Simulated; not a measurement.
# F6Cu2Cd2, PBE +U: a self-consistent calculation at fixed positions

Program: an electronic-structure code (development build), plane waves with its own PAW datasets. The cell is a known structure type with other elements put in, at an estimated volume. It was generated, and needn't be a real material.

## Input

Lengths are in Å, energies in eV and positions fractional. Keys for the starting density, mixing and convergence are left out.

```yaml
crystal:
  lattice:
    - [-0.35933609, 5.57778615, 0.0]
    - [2.61081511, 2.78889307, 4.1070976]
    - [2.61081511, 2.78889307, -4.1070976]
  atoms:
    - { symbol: F, position: [0.963, 0.239, 0.239] }
    - { symbol: F, position: [0.037, 0.761, 0.761] }
    - { symbol: F, position: [0.5, 0.2305, 0.7695] }
    - { symbol: F, position: [0.5, 0.7695, 0.2305] }
    - { symbol: F, position: [0.442, 0.278, 0.278] }
    - { symbol: F, position: [0.558, 0.722, 0.722] }
    - { symbol: Cu, position: [0.5, 0.5, 0.5], spin: 1.0 }
    - { symbol: Cd, position: [0.0, 0.2516, 0.7484] }
    - { symbol: Cd, position: [0.0, 0.7484, 0.2516] }
    - { symbol: Cu, position: [0.5, 0.0, 0.0], spin: -1.0 }
kpoints:
  mp_grid: { grid: [5, 4, 4], shift: [0.0, 0.0, 0.0] }
magnetization:
  spin_polarized: true
scf:
  occupations: { method: fermi_dirac }
  lower_state_search: "off"
hamiltonian:
  pseudopotentials: { kind: paw }
  xc: pbe
  hubbard:
    projectors: all-electron-ortho-atomic
    sites: [{ l: d, u_eff: 3.18, site: 6 }, { l: d, u_eff: 3.18, site: 9 }]
    double_counting: amf
basis:
  ecutwfc: 420
```

## Result

- Free energy: -34607.2755 eV per cell, -3460.7275 eV per atom (its zero depends on the PAW datasets)
- Energy extrapolated to zero smearing: -34607.2136 eV per cell
- Valence electrons: 120
- k-points at the start of the run: 27
- Spin: collinear
- Total spin moment of the cell: about 1.7 μB

Electrons near each atom are the smooth valence density's integral over a sphere (radii in Å: F 0.96, Cu 1.40, Cd 1.40). The spheres may overlap, only waves up to 11 Å⁻¹ are summed, and the values aren't ionic charges. The spin moments are the program's own, from other spheres that don't overlap.

| Atom | Electrons | Spin moment, μB |
|---|---|---|
| F 1 | 6.70 | 0.04 |
| F 2 | 6.70 | 0.04 |
| F 3 | 6.70 | 0.04 |
| F 4 | 6.70 | 0.04 |
| F 5 | 6.72 | 0.06 |
| F 6 | 6.72 | 0.06 |
| Cu 7 | 19.07 | 0.67 |
| Cd 8 | 18.35 | 0.00 |
| Cd 9 | 18.35 | 0.00 |
| Cu 10 | 19.15 | 0.68 |

Long-wave Fourier components of the smooth valence density, as its integral over the cell times exp(-iG·r), in electrons:

| h k l | d, Å | Re | Im |
|---|---|---|---|
| 1 0 1 | 4.614 | -0.48 | 0.00 |
| 1 1 0 | 4.614 | -0.48 | 0.00 |
| 0 0 1 | 4.610 | -0.12 | 0.00 |
| 0 1 0 | 4.610 | -0.12 | 0.00 |
| 0 1 -1 | 4.107 | 13.3 | 0.00 |
| 1 0 0 | 4.074 | -12.5 | 0.00 |
| 1 1 1 | 3.820 | -12.2 | 0.00 |
| 1 1 -1 | 2.893 | -43.7 | 0.00 |
| 1 -1 1 | 2.893 | -43.7 | 0.00 |
| 1 0 2 | 2.797 | -42.6 | 0.00 |
| 1 2 0 | 2.797 | -42.6 | 0.00 |
| 2 1 1 | 2.789 | 45.6 | 0.00 |
| 0 1 1 | 2.785 | 43.7 | 0.00 |
| 1 2 -1 | 2.458 | 5.15 | 0.00 |

This state isn't known to be the ground state.
